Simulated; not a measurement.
# Ag2O4Fe2, r2SCAN +U: a self-consistent calculation at fixed positions

Program: an electronic-structure code (development build), plane waves with its own PAW datasets. The cell matches entry 4331398 of the Crystallography Open Database, at 1.008 times its volume per atom.

## Input

Lengths are in Å, energies in eV and positions fractional. Keys for the starting density, mixing and convergence are left out.

```yaml
crystal:
  lattice:
    - [0.0, 1.75915561, 12.42537622]
    - [-1.52347797, -0.87958783, 12.42537622]
    - [1.52347797, -0.87958783, 12.42537622]
  atoms:
    - { symbol: Ag, position: [0.0, 0.0, 0.0] }
    - { symbol: Ag, position: [0.5, 0.5, 0.5] }
    - { symbol: O, position: [0.0556, 0.0556, 0.0556] }
    - { symbol: O, position: [0.5556, 0.5556, 0.5556] }
    - { symbol: O, position: [0.4444, 0.4444, 0.4444] }
    - { symbol: O, position: [0.9444, 0.9444, 0.9444] }
    - { symbol: Fe, position: [0.25, 0.25, 0.25], spin: 4.0 }
    - { symbol: Fe, position: [0.75, 0.75, 0.75], spin: 4.0 }
kpoints:
  mp_grid: { grid: [7, 7, 7], shift: [0.5, 0.5, 0.5] }
magnetization:
  spin_polarized: true
scf:
  occupations: { method: fermi_dirac }
  lower_state_search: full
hamiltonian:
  pseudopotentials: { kind: paw }
  xc: r2scan
  hubbard: { projectors: atomic, sites: [{ species: Fe, l: d, u_eff: 2.67 }] }
basis:
  ecutwfc: 500
```

## Result

- Free energy: -26450.2745 eV per cell, -3306.2843 eV per atom (its zero depends on the PAW datasets)
- Energy extrapolated to zero smearing: -26450.2744 eV per cell
- Valence electrons: 94
- k-points at the start of the run: 172 (the crystal's symmetry wasn't imposed)
- Spin: collinear
- Total spin moment of the cell: about 0.0 μB

Electrons near each atom are the smooth valence density's integral over a sphere (radii in Å: Ag 1.40, O 0.95, Fe 1.40). The spheres may overlap, only waves up to 11 Å⁻¹ are summed, and the values aren't ionic charges. The spin moments are the program's own, from other spheres that don't overlap.

| Atom | Electrons | Spin moment, μB |
|---|---|---|
| Ag 1 | 18.14 | 0.00 |
| Ag 2 | 18.14 | 0.00 |
| O 3 | 5.75 | 0.29 |
| O 4 | 5.75 | -0.29 |
| O 5 | 5.75 | 0.29 |
| O 6 | 5.75 | -0.29 |
| Fe 7 | 15.64 | -4.00 |
| Fe 8 | 15.64 | 4.00 |

Long-wave Fourier components of the smooth valence density, as its integral over the cell times exp(-iG·r), in electrons:

| h k l | d, Å | Re | Im |
|---|---|---|---|
| 2 2 2 | 6.213 | -5.99 | 0.00 |
| 4 4 4 | 3.106 | 39.5 | 0.00 |
| 0 1 1 | 2.613 | 14.5 | 0.00 |
| 1 0 1 | 2.613 | 14.5 | 0.00 |
| 1 1 0 | 2.613 | 14.5 | 0.00 |
| 2 1 1 | 2.539 | 44.8 | 0.00 |
| 1 1 2 | 2.539 | 44.8 | 0.00 |
| 1 2 1 | 2.539 | 44.8 | 0.00 |
| 2 3 3 | 2.296 | 25.1 | 0.00 |
| 3 2 3 | 2.296 | 25.1 | 0.00 |
| 3 3 2 | 2.296 | 25.1 | 0.00 |
| 4 3 3 | 2.154 | -11.9 | 0.00 |
| 3 3 4 | 2.154 | -11.9 | 0.00 |
| 3 4 3 | 2.154 | -11.9 | 0.00 |

This state isn't known to be the ground state.
